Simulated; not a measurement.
# Cr2Ce2S4O2, PBE: a self-consistent calculation at fixed positions

Program: an electronic-structure code (development build), plane waves with its own PAW datasets. The cell is a slab in vacuum. It was generated, and needn't be a real material.

## Input

Lengths are in Å, energies in eV and positions fractional. Keys for the starting density, mixing and convergence are left out.

```yaml
crystal:
  lattice:
    - [3.778877, 0.0, 0.0]
    - [1.947532, -5.731962, 0.0]
    - [0.0, 0.0, 18.24571]
  atoms:
    - { symbol: Cr, position: [0.517767, 0.978389, 0.231286] }
    - { symbol: Cr, position: [0.989436, 0.006304, 0.012114] }
    - { symbol: Ce, position: [0.233132, 0.479099, 0.359207] }
    - { symbol: Ce, position: [0.675453, 0.570369, 0.105165] }
    - { symbol: S, position: [0.535356, 0.943167, 0.370786] }
    - { symbol: S, position: [0.455129, 0.093119, 0.10064] }
    - { symbol: O, position: [0.869212, 0.348526, 0.430407] }
    - { symbol: O, position: [0.192234, 0.66524, 0.037094] }
    - { symbol: S, position: [0.861634, 0.279011, 0.244922] }
    - { symbol: S, position: [0.118683, 0.739884, 0.223743] }
kpoints:
  mp_grid: { grid: [5, 3, 1], shift: [0.0, 0.5, 0.0] }
magnetization:
  spin_polarized: false
scf:
  occupations: { method: fermi_dirac }
  lower_state_search: "off"
hamiltonian:
  pseudopotentials: { kind: paw }
  xc: pbe
basis:
  ecutwfc: 420
```

## Result

- Free energy: -24654.9500 eV per cell, -2465.4950 eV per atom (its zero depends on the PAW datasets)
- Energy extrapolated to zero smearing: -24654.6109 eV per cell
- Valence electrons: 88
- k-points at the start of the run: 8
- Spin: not polarised

Electrons near each atom are the smooth valence density's integral over a sphere (radii in Å: Cr 1.40, Ce 1.40, S 1.32, O 0.95). The spheres may overlap, only waves up to 11 Å⁻¹ are summed, and the values aren't ionic charges.

| Atom | Electrons |
|---|---|
| Cr 1 | 13.33 |
| Cr 2 | 13.02 |
| Ce 3 | 9.24 |
| Ce 4 | 9.36 |
| S 5 | 5.07 |
| S 6 | 5.30 |
| O 7 | 5.46 |
| O 8 | 5.64 |
| S 9 | 5.28 |
| S 10 | 5.44 |

Long-wave Fourier components of the smooth valence density, as its integral over the cell times exp(-iG·r), in electrons:

| h k l | d, Å | Re | Im |
|---|---|---|---|
| 0 0 1 | 18.246 | 19.3 | -54.2 |
| 0 0 2 | 9.123 | 0.39 | -5.12 |
| 0 0 3 | 6.082 | 14.3 | -11.6 |
| 0 1 0 | 5.732 | 8.95 | 3.09 |
| 0 1 1 | 5.468 | 14.7 | 5.72 |
| 0 1 -1 | 5.468 | 11.1 | 13.6 |
| 0 1 2 | 4.854 | 5.00 | -5.97 |
| 0 1 -2 | 4.854 | -9.93 | 5.35 |
| 0 0 4 | 4.561 | 9.70 | -3.73 |
| 0 1 3 | 4.171 | 2.93 | 16.7 |
| 0 1 -3 | 4.171 | 5.40 | -12.9 |
| 0 0 5 | 3.649 | 17.7 | -17.4 |
| 1 1 0 | 3.600 | 0.49 | -0.68 |
| 1 0 0 | 3.578 | 1.26 | 0.41 |

This state isn't known to be the ground state.
